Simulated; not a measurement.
# TeZnY3S3, PBE: a self-consistent calculation at fixed positions

Program: an electronic-structure code (development build), plane waves with its own PAW datasets. The cell is a stack of two films. It was generated, and needn't be a real material.

## Input

Lengths are in Å, energies in eV and positions fractional. Keys for the starting density, mixing and convergence are left out.

```yaml
crystal:
  lattice:
    - [3.922901, 0.008897, 0.069775]
    - [-1.953745, 3.507118, -0.078779]
    - [0.23577, -0.171252, 13.411797]
  atoms:
    - { symbol: Te, position: [0.265814, 0.586931, 0.069762] }
    - { symbol: Zn, position: [0.030685, 0.90773, 0.200104] }
    - { symbol: "Y", position: [0.125008, 0.566858, 0.467853] }
    - { symbol: "Y", position: [0.850389, 0.922447, 0.695412] }
    - { symbol: "Y", position: [0.574538, 0.276926, 0.906041] }
    - { symbol: S, position: [0.85713, 0.932609, 0.359328] }
    - { symbol: S, position: [0.513956, 0.280127, 0.576864] }
    - { symbol: S, position: [0.160719, 0.583997, 0.783609] }
kpoints:
  mp_grid: { grid: [5, 5, 2], shift: [0.5, 0.5, 0.5] }
magnetization:
  spin_polarized: false
scf:
  occupations: { method: fermi_dirac }
  lower_state_search: "off"
hamiltonian:
  pseudopotentials: { kind: paw }
  xc: pbe
basis:
  ecutwfc: 420
```

## Result

- Free energy: -24562.3374 eV per cell, -3070.2922 eV per atom (its zero depends on the PAW datasets)
- Energy extrapolated to zero smearing: -24562.2770 eV per cell
- Valence electrons: 79
- k-points at the start of the run: 25
- Spin: not polarised

Electrons near each atom are the smooth valence density's integral over a sphere (radii in Å: Te 1.40, Zn 1.40, Y 1.40, S 1.32). The spheres may overlap, only waves up to 11 Å⁻¹ are summed, and the values aren't ionic charges.

| Atom | Electrons |
|---|---|
| Te 1 | 14.22 |
| Zn 2 | 11.20 |
| Y 3 | 8.98 |
| Y 4 | 9.10 |
| Y 5 | 8.92 |
| S 6 | 5.47 |
| S 7 | 5.54 |
| S 8 | 5.61 |

Long-wave Fourier components of the smooth valence density, as its integral over the cell times exp(-iG·r), in electrons:

| h k l | d, Å | Re | Im |
|---|---|---|---|
| 0 0 1 | 13.402 | 5.04 | -0.27 |
| 0 0 2 | 6.701 | 2.23 | -8.14 |
| 0 0 3 | 4.467 | -5.39 | -8.11 |
| 0 1 0 | 3.511 | -3.14 | 9.63 |
| 1 0 0 | 3.431 | 10.9 | -8.61 |
| 0 1 -1 | 3.417 | -13.9 | 3.57 |
| 1 -1 0 | 3.416 | 0.34 | 1.99 |
| 0 1 1 | 3.375 | 4.05 | -2.53 |
| 0 0 4 | 3.351 | -0.04 | 5.98 |
| 1 -1 1 | 3.345 | -2.25 | -2.63 |
| 1 0 1 | 3.339 | -14.4 | -17.0 |
| 1 0 -1 | 3.309 | 2.50 | 2.17 |
| 1 -1 -1 | 3.276 | -2.68 | 4.77 |
| 0 1 -2 | 3.143 | -26.9 | -4.04 |

This state isn't known to be the ground state.
